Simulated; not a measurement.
# Sr2CuO2Cl2, RPBE: a self-consistent calculation at fixed positions

Program: an electronic-structure code (development build), plane waves with its own PAW datasets. The cell is strained, with displaced atoms. It was generated, and needn't be a real material.

## Input

Lengths are in Å, energies in eV and positions fractional. Keys for the starting density, mixing and convergence are left out.

```yaml
crystal:
  lattice:
    - [0.021495, 4.016279, 0.005986]
    - [4.001616, 0.021495, 0.014416]
    - [1.983235, 2.007128, -7.879498]
  atoms:
    - { symbol: Sr, position: [0.441255, 0.403941, 0.225464] }
    - { symbol: Sr, position: [0.605231, 0.589825, 0.788727] }
    - { symbol: Cu, position: [0.951018, 0.007678, 0.000856] }
    - { symbol: O, position: [0.446091, 0.974033, 0.997481] }
    - { symbol: O, position: [0.04539, 0.46856, 0.990993] }
    - { symbol: Cl, position: [0.168906, 0.138393, 0.635359] }
    - { symbol: Cl, position: [0.818872, 0.811821, 0.36905] }
kpoints:
  mp_grid: { grid: [5, 5, 3], shift: [0.5, 0.5, 0.5] }
magnetization:
  spin_polarized: false
scf:
  occupations: { method: fermi_dirac }
  lower_state_search: "off"
hamiltonian:
  pseudopotentials: { kind: paw }
  xc: rpbe
basis:
  ecutwfc: 420
```

## Result

- Free energy: -17045.7672 eV per cell, -2435.1096 eV per atom (its zero depends on the PAW datasets)
- Energy extrapolated to zero smearing: -17045.7384 eV per cell
- Valence electrons: 65
- k-points at the start of the run: 38
- Spin: not polarised

Electrons near each atom are the smooth valence density's integral over a sphere (radii in Å: Sr 1.40, Cu 1.40, O 0.95, Cl 1.28). The spheres may overlap, only waves up to 11 Å⁻¹ are summed, and the values aren't ionic charges.

| Atom | Electrons |
|---|---|
| Sr 1 | 8.05 |
| Sr 2 | 8.08 |
| Cu 3 | 18.90 |
| O 4 | 5.64 |
| O 5 | 5.64 |
| Cl 6 | 6.28 |
| Cl 7 | 6.29 |

Long-wave Fourier components of the smooth valence density, as the integral over the cell of the density times exp(-iG·r), in electrons:

| h k l | d, Å | Re | Im |
|---|---|---|---|
| 0 0 1 | 7.889 | 24.6 | 0.33 |
| 0 0 2 | 3.945 | 14.2 | 1.58 |
| 1 0 0 | 3.895 | 9.18 | 3.38 |
| 1 0 1 | 3.889 | 11.0 | 3.38 |
| 0 1 0 | 3.885 | 10.8 | -0.35 |
| 0 1 1 | 3.872 | 10.2 | -0.64 |
| 1 0 -1 | 3.196 | 9.65 | 0.82 |
| 0 1 -1 | 3.196 | 11.0 | -1.63 |
| 1 0 2 | 3.188 | 13.1 | 0.30 |
| 0 1 2 | 3.174 | 13.5 | -2.73 |
| 1 1 1 | 2.850 | 20.2 | 1.29 |
| 1 -1 0 | 2.820 | 20.0 | 4.03 |
| 1 1 0 | 2.687 | 6.01 | 0.82 |
| 1 1 2 | 2.674 | 0.36 | 0.50 |

This state isn't known to be the ground state.
